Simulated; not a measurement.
# Ni8B2Nd2, r2SCAN: a self-consistent calculation at fixed positions

Program: an electronic-structure code (development build), plane waves with its own PAW datasets. The cell is a slab in vacuum. It was generated, and needn't be a real material.

## Input

Lengths are in Å, energies in eV and positions fractional. Keys for the starting density, mixing and convergence are left out.

```yaml
crystal:
  lattice:
    - [8.389104, 0.0, 0.0]
    - [-1.449233, -4.713288, 0.0]
    - [0.0, 0.0, 20.31498586]
  atoms:
    - { symbol: Ni, position: [0.073206, 0.224322, 0.47126184] }
    - { symbol: Ni, position: [0.999373, 0.673305, 0.41841033] }
    - { symbol: B, position: [0.747528, 0.003073, 0.57666846] }
    - { symbol: B, position: [0.655845, 0.509596, 0.51043272] }
    - { symbol: Nd, position: [0.535947, 0.931209, 0.45207005] }
    - { symbol: Nd, position: [0.198886, 0.716523, 0.54078869] }
    - { symbol: Ni, position: [0.979031, 0.147679, 0.57998134] }
    - { symbol: Ni, position: [0.83759, 0.333449, 0.51141738] }
    - { symbol: Ni, position: [0.859587, 0.879826, 0.50166206] }
    - { symbol: Ni, position: [0.547212, 0.652155, 0.57556441] }
    - { symbol: Ni, position: [0.49493, 0.181082, 0.58158967] }
    - { symbol: Ni, position: [0.361541, 0.324211, 0.50102083] }
kpoints:
  mp_grid: { grid: [3, 4, 1], shift: [0.5, 0.0, 0.0] }
magnetization:
  spin_polarized: false
scf:
  occupations: { method: fermi_dirac }
hamiltonian:
  pseudopotentials: { kind: paw }
  xc: r2scan
efield:
  axis: 3
  dipole_correction: true
basis:
  ecutwfc: 500
```

## Result

- Free energy: -61751.9547 eV per cell, -5145.9962 eV per atom (its zero depends on the PAW datasets)
- Energy extrapolated to zero smearing: -61751.4348 eV per cell
- Valence electrons: 178
- k-points at the start of the run: 7
- Spin: not polarised

Electrons near each atom are the smooth valence density's integral over a sphere (radii in Å: Ni 1.38, B 1.15, Nd 1.40). The spheres may overlap, only waves up to 11 Å⁻¹ are summed, and the values aren't ionic charges.

| Atom | Electrons |
|---|---|
| Ni 1 | 17.77 |
| Ni 2 | 17.20 |
| B 3 | 2.91 |
| B 4 | 2.92 |
| Nd 5 | 11.52 |
| Nd 6 | 11.56 |
| Ni 7 | 18.07 |
| Ni 8 | 18.18 |
| Ni 9 | 18.35 |
| Ni 10 | 18.05 |
| Ni 11 | 17.65 |
| Ni 12 | 17.77 |

Long-wave Fourier components of the smooth valence density, as the integral over the cell of the density times exp(-iG·r), in electrons:

| h k l | d, Å | Re | Im |
|---|---|---|---|
| 0 0 1 | 20.315 | -166 | 16.2 |
| 0 0 2 | 10.158 | 133 | -27.6 |
| 1 0 0 | 8.019 | 15.4 | 10.0 |
| 1 0 1 | 7.459 | -18.6 | -23.3 |
| 1 0 -1 | 7.459 | -11.8 | 4.77 |
| 0 0 3 | 6.772 | -88.4 | 31.3 |
| 1 0 2 | 6.294 | 20.6 | 31.3 |
| 1 0 -2 | 6.294 | 8.79 | -16.8 |
| 1 0 3 | 5.174 | -21.2 | -32.2 |
| 1 0 -3 | 5.174 | -6.91 | 22.8 |
| 0 0 4 | 5.079 | 44.0 | -26.7 |
| 1 -1 0 | 4.713 | 15.4 | 11.9 |
| 0 1 0 | 4.713 | 5.46 | -19.2 |
| 1 -1 1 | 4.591 | -22.7 | -4.74 |

This state isn't known to be the ground state. Spin polarisation was switched off, and a magnetic state may lie much lower.
